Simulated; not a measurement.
# Zn2AuCu, a composed functional: a self-consistent calculation at fixed positions

Program: an electronic-structure code (development build), plane waves with its own PAW datasets. The cell is a crystal's, with a point defect. It was generated, and needn't be a real material.

## Input

Lengths are in Å, energies in eV and positions fractional. Keys for the starting density, mixing and convergence are left out.

```yaml
crystal:
  lattice:
    - [-0.074625, 2.999991, 2.988323]
    - [3.058447, -0.098789, 3.012486]
    - [3.015898, 2.981606, -0.05624]
  atoms:
    - { symbol: Zn, position: [0.980703, 0.995855, 0.000528] }
    - { symbol: Zn, position: [0.244423, 0.258372, 0.244652] }
    - { symbol: Au, position: [0.754006, 0.742707, 0.764589] }
    - { symbol: Cu, position: [0.510166, 0.487105, 0.50595] }
kpoints:
  mp_grid: { grid: [5, 5, 5], shift: [0.5, 0.5, 0.0] }
magnetization:
  spin_polarized: false
scf:
  occupations: { method: fermi_dirac }
  lower_state_search: "off"
hamiltonian:
  pseudopotentials: { kind: paw }
  xc: { exchange: r2scan, correlation: pbe }
basis:
  ecutwfc: 500
```

## Result

- Free energy: -26442.9329 eV per cell, -6610.7332 eV per atom (its zero depends on the PAW datasets)
- Energy extrapolated to zero smearing: -26442.9167 eV per cell
- Valence electrons: 62
- k-points at the start of the run: 63
- Spin: not polarised

Electrons near each atom are the smooth valence density's integral over a sphere (radii in Å: Zn 1.40, Au 1.40, Cu 1.40). The spheres may overlap, only waves up to 11 Å⁻¹ are summed, and the values aren't ionic charges.

| Atom | Electrons |
|---|---|
| Zn 1 | 11.50 |
| Zn 2 | 11.36 |
| Au 3 | 18.07 |
| Cu 4 | 18.68 |

Long-wave Fourier components of the smooth valence density, as its integral over the cell times exp(-iG·r), in electrons:

| h k l | d, Å | Re | Im |
|---|---|---|---|
| 0 1 0 | 3.582 | -7.50 | 3.19 |
| 1 0 0 | 3.544 | -5.81 | 6.28 |
| 0 0 1 | 3.517 | -4.88 | 4.64 |
| 1 1 1 | 3.430 | -7.56 | -2.37 |
| 0 1 1 | 3.073 | 2.77 | 1.56 |
| 1 0 1 | 3.038 | 2.79 | 0.33 |
| 1 1 0 | 3.028 | 2.75 | 1.42 |
| 1 -1 0 | 2.203 | 34.0 | -1.09 |
| 0 1 -1 | 2.174 | 33.6 | 2.15 |
| 1 0 -1 | 2.169 | 33.6 | 1.06 |
| 1 2 1 | 2.144 | 33.2 | 1.42 |
| 1 1 2 | 2.120 | 32.8 | -0.67 |
| 2 1 1 | 2.116 | 32.6 | 0.35 |
| 1 -1 -1 | 1.869 | -4.92 | 1.54 |

This state isn't known to be the ground state.
